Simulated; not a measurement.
# BaCo2Ge2O8, r2SCAN: a self-consistent calculation at fixed positions

Program: an electronic-structure code (development build), plane waves with its own PAW datasets. The cell is a known structure type with other elements put in, then strained and with its atoms displaced. It was generated, and needn't be a real material.

## Input

Lengths are in Å, energies in eV and positions fractional. Keys for the starting density, mixing and convergence are left out.

```yaml
crystal:
  lattice:
    - [4.964526, 0.041909, -0.008691]
    - [-2.445969, 4.336275, -0.028076]
    - [-2.484017, 1.371784, 7.959038]
  atoms:
    - { symbol: Ba, position: [0.983866, 0.971396, 0.00399] }
    - { symbol: Co, position: [0.181662, 0.833792, 0.49819] }
    - { symbol: Co, position: [0.832365, 0.182842, 0.495272] }
    - { symbol: Ge, position: [0.589604, 0.421564, 0.733699] }
    - { symbol: Ge, position: [0.402236, 0.590211, 0.269092] }
    - { symbol: O, position: [0.646889, 0.36861, 0.918846] }
    - { symbol: O, position: [0.366166, 0.648487, 0.074946] }
    - { symbol: O, position: [0.56742, 0.139495, 0.646353] }
    - { symbol: O, position: [0.843681, 0.751565, 0.657384] }
    - { symbol: O, position: [0.256162, 0.438952, 0.657158] }
    - { symbol: O, position: [0.436306, 0.840811, 0.34285] }
    - { symbol: O, position: [0.14548, 0.258558, 0.350559] }
    - { symbol: O, position: [0.753778, 0.56286, 0.3389] }
kpoints:
  mp_grid: { grid: [4, 4, 3], shift: [0.0, 0.5, 0.0] }
magnetization:
  spin_polarized: false
scf:
  occupations: { method: fermi_dirac, width: 0.0659 }
  lower_state_search: "off"
hamiltonian:
  pseudopotentials: { kind: paw }
  xc: r2scan
basis:
  ecutwfc: 500
```

## Result

- Free energy: -29375.3728 eV per cell, -2259.6441 eV per atom (its zero depends on the PAW datasets)
- Energy extrapolated to zero smearing: -29375.3726 eV per cell
- Valence electrons: 120
- k-points at the start of the run: 24
- Spin: not polarised

Electrons near each atom are the smooth valence density's integral over a sphere (radii in Å: Ba 1.40, Co 1.39, Ge 1.40, O 0.95). The spheres may overlap, only waves up to 11 Å⁻¹ are summed, and the values aren't ionic charges.

| Atom | Electrons |
|---|---|
| Ba 1 | 7.27 |
| Co 2 | 16.21 |
| Co 3 | 16.34 |
| Ge 4 | 17.44 |
| Ge 5 | 17.67 |
| O 6 | 6.03 |
| O 7 | 5.91 |
| O 8 | 5.78 |
| O 9 | 5.84 |
| O 10 | 5.82 |
| O 11 | 6.07 |
| O 12 | 5.84 |
| O 13 | 5.73 |

Long-wave Fourier components of the smooth valence density, as its integral over the cell times exp(-iG·r), in electrons:

| h k l | d, Å | Re | Im |
|---|---|---|---|
| 0 0 1 | 7.965 | -35.9 | -0.77 |
| 0 1 0 | 4.297 | -11.4 | 1.88 |
| 1 0 0 | 4.267 | -10.5 | 0.13 |
| 1 -1 -1 | 4.212 | -8.84 | -3.18 |
| 1 0 -1 | 4.096 | 7.87 | 2.27 |
| 0 1 1 | 4.073 | 6.41 | 1.52 |
| 1 -1 0 | 4.037 | -0.31 | 1.14 |
| 0 0 2 | 3.982 | 6.40 | 1.32 |
| 0 1 -1 | 3.545 | -25.0 | 2.33 |
| 1 0 1 | 3.496 | -25.6 | 0.48 |
| 1 -1 -2 | 3.473 | -24.1 | 0.00 |
| 1 0 -2 | 3.231 | 30.9 | -1.26 |
| 1 -1 1 | 3.196 | 37.8 | 0.83 |
| 0 1 2 | 3.196 | 33.0 | -2.38 |

This state isn't known to be the ground state.
